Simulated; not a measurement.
# V2O2Cl2, PBE +U with spin-orbit coupling: a self-consistent calculation at fixed positions

Program: an electronic-structure code (development build), plane waves with its own PAW datasets. The cell is a slab in vacuum. It was generated, and needn't be a real material.

## Input

Lengths are in Å, energies in eV and positions fractional. Keys for the starting density, mixing and convergence are left out.

```yaml
crystal:
  lattice:
    - [7.745542, 0.0, 0.0]
    - [-0.060316, -3.524883, 0.0]
    - [0.0, 0.0, 16.472805]
  atoms:
    - { symbol: V, position: [0.078257, 0.514605, 0.051768], spin: 2, spin_axis: [1.0, 0.0, 0.0] }
    - { symbol: V, position: [0.942926, 0.007855, 0.163556], spin: 2, spin_axis: [-0.5, 0.86602, 0.0] }
    - { symbol: O, position: [0.946222, 0.008672, 0.055554] }
    - { symbol: O, position: [0.065289, 0.492829, 0.161906] }
    - { symbol: Cl, position: [0.317213, 0.992024, 0.053258] }
    - { symbol: Cl, position: [0.71455, 0.473864, 0.16819] }
kpoints:
  mp_grid: { grid: [3, 5, 1], shift: [0.5, 0.0, 0.0] }
magnetization:
  noncollinear: true
  spin_orbit: true
scf:
  occupations: { method: gaussian, width: 0.0227 }
hamiltonian:
  pseudopotentials: { kind: paw_fr }
  xc: pbe
  hubbard:
    projectors: atomic
    sites:
      - { species: V, l: d, u_eff: 3.14 }
      - { species: O, l: p, u_eff: 2.52 }
basis:
  ecutwfc: 420
```

## Result

- Free energy: -9115.8045 eV per cell, -1519.3007 eV per atom (its zero depends on the PAW datasets)
- Energy extrapolated to zero smearing: -9115.8045 eV per cell
- Valence electrons: 52
- k-points at the start of the run: 15
- Spin: spinor wavefunctions
- Total spin moment of the cell: about (-0.2, 3.9, -0.8) μB

Electrons near each atom are the smooth valence density's integral over a sphere (radii in Å: V 1.40, O 0.95, Cl 1.28). The spheres may overlap, only waves up to 11 Å⁻¹ are summed, and the values aren't ionic charges. The spin moments are the program's own, under a smooth weight round each atom that overlaps its neighbours', so an atom can show some of a neighbour's spin and they needn't add up to the total.

| Atom | Electrons | Spin moment (x, y, z), μB |
|---|---|---|
| V 1 | 12.47 | -0.10, 1.79, -0.35 |
| V 2 | 12.71 | -0.10, 1.70, -0.35 |
| O 3 | 5.78 | -0.01, 0.24, -0.05 |
| O 4 | 5.78 | -0.01, 0.23, -0.05 |
| Cl 5 | 6.20 | 0.00, -0.01, 0.00 |
| Cl 6 | 6.22 | 0.00, -0.01, 0.00 |

Eigenvalues of the Hubbard occupation matrices (spin and orbital together):

- V 1 3d: 0.11 0.13 0.14 0.29 0.30 0.31 0.38 0.41 0.98 0.98
- V 2 3d: 0.12 0.15 0.16 0.28 0.31 0.34 0.39 0.41 0.97 0.97
- O 3 2p: 0.87 0.88 0.91 0.91 0.92 0.93
- O 4 2p: 0.86 0.88 0.91 0.91 0.92 0.93

Long-wave Fourier components of the smooth valence density, as its integral over the cell times exp(-iG·r), in electrons:

| h k l | d, Å | Re | Im |
|---|---|---|---|
| 0 0 1 | 16.473 | 37.2 | -30.3 |
| 0 0 2 | 8.236 | 7.55 | -36.4 |
| 1 0 0 | 7.744 | 28.0 | -1.40 |
| 1 0 1 | 7.008 | 23.8 | -21.6 |
| 1 0 -1 | 7.008 | 16.2 | 12.0 |
| 1 0 2 | 5.642 | 4.49 | -31.0 |
| 1 0 -2 | 5.642 | 2.49 | 10.0 |
| 0 0 3 | 5.491 | -10.3 | -19.9 |
| 1 0 3 | 4.479 | -13.5 | -22.0 |
| 1 0 -3 | 4.479 | -0.42 | 0.52 |
| 0 0 4 | 4.118 | -6.42 | -2.83 |
| 2 0 0 | 3.872 | 12.5 | -0.69 |
| 2 0 1 | 3.769 | 9.26 | -8.24 |
| 2 0 -1 | 3.769 | 9.07 | 6.50 |

This state isn't known to be the ground state.
